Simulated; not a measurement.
# Tb4Mg2Se8, LDA: a self-consistent calculation at fixed positions

Program: an electronic-structure code (development build), plane waves with its own PAW datasets. The cell is a known structure type with other elements put in, at an estimated volume. It was generated, and needn't be a real material.

## Input

Lengths are in Å, energies in eV and positions fractional. Keys for the starting density, mixing and convergence are left out.

```yaml
crystal:
  lattice:
    - [0.0, 5.886571, 5.886571]
    - [5.886571, 0.0, 5.886571]
    - [5.886571, 5.886571, 0.0]
  atoms:
    - { symbol: Tb, position: [0.625, 0.625, 0.625] }
    - { symbol: Tb, position: [0.125, 0.625, 0.625] }
    - { symbol: Tb, position: [0.625, 0.625, 0.125] }
    - { symbol: Tb, position: [0.625, 0.125, 0.625] }
    - { symbol: Mg, position: [0.0, 0.0, 0.0] }
    - { symbol: Mg, position: [0.25, 0.25, 0.25] }
    - { symbol: Se, position: [0.377, 0.377, 0.377] }
    - { symbol: Se, position: [0.381, 0.873, 0.873] }
    - { symbol: Se, position: [0.377, 0.377, 0.869] }
    - { symbol: Se, position: [0.873, 0.381, 0.873] }
    - { symbol: Se, position: [0.869, 0.377, 0.377] }
    - { symbol: Se, position: [0.873, 0.873, 0.873] }
    - { symbol: Se, position: [0.377, 0.869, 0.377] }
    - { symbol: Se, position: [0.873, 0.873, 0.381] }
kpoints:
  mp_grid: { grid: [3, 3, 3], shift: [0.0, 0.0, 0.0] }
magnetization:
  spin_polarized: false
scf:
  occupations: { method: fermi_dirac, width: 0.0452 }
  lower_state_search: "off"
hamiltonian:
  pseudopotentials: { kind: paw }
  xc: lda
basis:
  ecutwfc: 420
```

## Result

- Free energy: -85804.9413 eV per cell, -6128.9244 eV per atom (its zero depends on the PAW datasets)
- Energy extrapolated to zero smearing: -85804.3216 eV per cell
- Valence electrons: 224
- k-points at the start of the run: 4
- Spin: not polarised

Electrons near each atom are the smooth valence density's integral over a sphere (radii in Å: Tb 1.40, Mg 1.40, Se 1.40). The spheres may overlap, only waves up to 11 Å⁻¹ are summed, and the values aren't ionic charges.

| Atom | Electrons |
|---|---|
| Tb 1 | 16.83 |
| Tb 2 | 16.83 |
| Tb 3 | 16.83 |
| Tb 4 | 16.83 |
| Mg 5 | 9.00 |
| Mg 6 | 9.00 |
| Se 7 | 15.05 |
| Se 8 | 15.05 |
| Se 9 | 15.05 |
| Se 10 | 15.05 |
| Se 11 | 15.05 |
| Se 12 | 15.05 |
| Se 13 | 15.05 |
| Se 14 | 15.05 |

Long-wave Fourier components of the smooth valence density, as its integral over the cell times exp(-iG·r), in electrons:

| h k l | d, Å | Re | Im |
|---|---|---|---|
| 0 0 1 | 6.797 | -16.3 | 16.3 |
| 0 1 0 | 6.797 | -16.3 | 16.3 |
| 1 0 0 | 6.797 | -16.3 | 16.3 |
| 1 1 1 | 6.797 | -16.3 | -16.3 |
| 0 1 -1 | 4.162 | 15.9 | 0.00 |
| 1 0 -1 | 4.162 | 15.9 | 0.00 |
| 1 1 2 | 4.162 | 15.9 | 0.00 |
| 1 2 1 | 4.162 | 15.9 | 0.00 |
| 1 -1 0 | 4.162 | 15.9 | 0.00 |
| 2 1 1 | 4.162 | 15.9 | 0.00 |
| 0 1 2 | 3.550 | 25.5 | 25.5 |
| 0 2 1 | 3.550 | 25.5 | 25.5 |
| 1 0 2 | 3.550 | 25.5 | 25.5 |
| 1 2 2 | 3.550 | 25.5 | -25.5 |

This state isn't known to be the ground state.
